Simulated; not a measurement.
# Rh8Lu4, r2SCAN: a self-consistent calculation at fixed positions

Program: an electronic-structure code (development build), plane waves with its own PAW datasets. The cell is a slab in vacuum. It was generated, and needn't be a real material.

## Input

Lengths are in Å, energies in eV and positions fractional. Keys for the starting density, mixing and convergence are left out.

```yaml
crystal:
  lattice:
    - [5.260216, 0.0, 0.0]
    - [2.503527, 4.483451, 0.0]
    - [0.0, 0.0, 18.328557]
  atoms:
    - { symbol: Rh, position: [0.691067, 0.696878, 0.040685] }
    - { symbol: Rh, position: [0.025714, 0.999525, 0.274397] }
    - { symbol: Rh, position: [0.194207, 0.683973, 0.052575] }
    - { symbol: Rh, position: [0.542886, 0.979473, 0.276101] }
    - { symbol: Rh, position: [0.891805, 0.811699, 0.148277] }
    - { symbol: Rh, position: [0.220177, 0.112729, 0.387262] }
    - { symbol: Rh, position: [0.708692, 0.180629, 0.041012] }
    - { symbol: Rh, position: [0.048529, 0.494194, 0.26333] }
    - { symbol: Lu, position: [0.20969, 0.177187, 0.125076] }
    - { symbol: Lu, position: [0.511023, 0.494344, 0.357017] }
    - { symbol: Lu, position: [0.538339, 0.483417, 0.194109] }
    - { symbol: Lu, position: [0.907165, 0.757145, 0.41553] }
kpoints:
  mp_grid: { grid: [4, 4, 1], shift: [0.0, 0.0, 0.0] }
magnetization:
  spin_polarized: false
scf:
  occupations: { method: fermi_dirac }
  lower_state_search: "off"
hamiltonian:
  pseudopotentials: { kind: paw }
  xc: r2scan
basis:
  ecutwfc: 500
```

## Result

- Free energy: -110298.5112 eV per cell, -9191.5426 eV per atom (its zero depends on the PAW datasets)
- Energy extrapolated to zero smearing: -110298.3104 eV per cell
- Valence electrons: 236
- k-points at the start of the run: 10
- Spin: not polarised

Electrons near each atom are the smooth valence density's integral over a sphere (radii in Å: Rh 1.40, Lu 1.40). The spheres may overlap, only waves up to 11 Å⁻¹ are summed, and the values aren't ionic charges.

| Atom | Electrons |
|---|---|
| Rh 1 | 16.34 |
| Rh 2 | 16.55 |
| Rh 3 | 16.54 |
| Rh 4 | 16.51 |
| Rh 5 | 16.74 |
| Rh 6 | 16.33 |
| Rh 7 | 16.31 |
| Rh 8 | 16.55 |
| Lu 9 | 22.95 |
| Lu 10 | 22.98 |
| Lu 11 | 22.99 |
| Lu 12 | 22.83 |

Long-wave Fourier components of the smooth valence density, as the integral over the cell of the density times exp(-iG·r), in electrons:

| h k l | d, Å | Re | Im |
|---|---|---|---|
| 0 0 1 | 18.329 | 28.2 | -161 |
| 0 0 2 | 9.164 | -19.9 | -7.62 |
| 0 0 3 | 6.109 | 26.7 | -46.8 |
| 1 0 0 | 4.593 | 4.58 | 3.11 |
| 0 0 4 | 4.582 | -18.9 | -17.1 |
| 0 1 0 | 4.484 | -6.01 | 17.1 |
| 1 1 0 | 4.481 | 0.75 | 14.5 |
| 1 0 1 | 4.455 | -10.2 | 5.07 |
| 1 0 -1 | 4.455 | -0.65 | 5.82 |
| 0 1 1 | 4.355 | 3.97 | 1.11 |
| 0 1 -1 | 4.355 | -5.02 | -10.2 |
| 1 1 1 | 4.353 | 10.9 | -1.10 |
| 1 1 -1 | 4.353 | 0.14 | 1.66 |
| 1 0 2 | 4.106 | 6.91 | 9.95 |

This state isn't known to be the ground state.
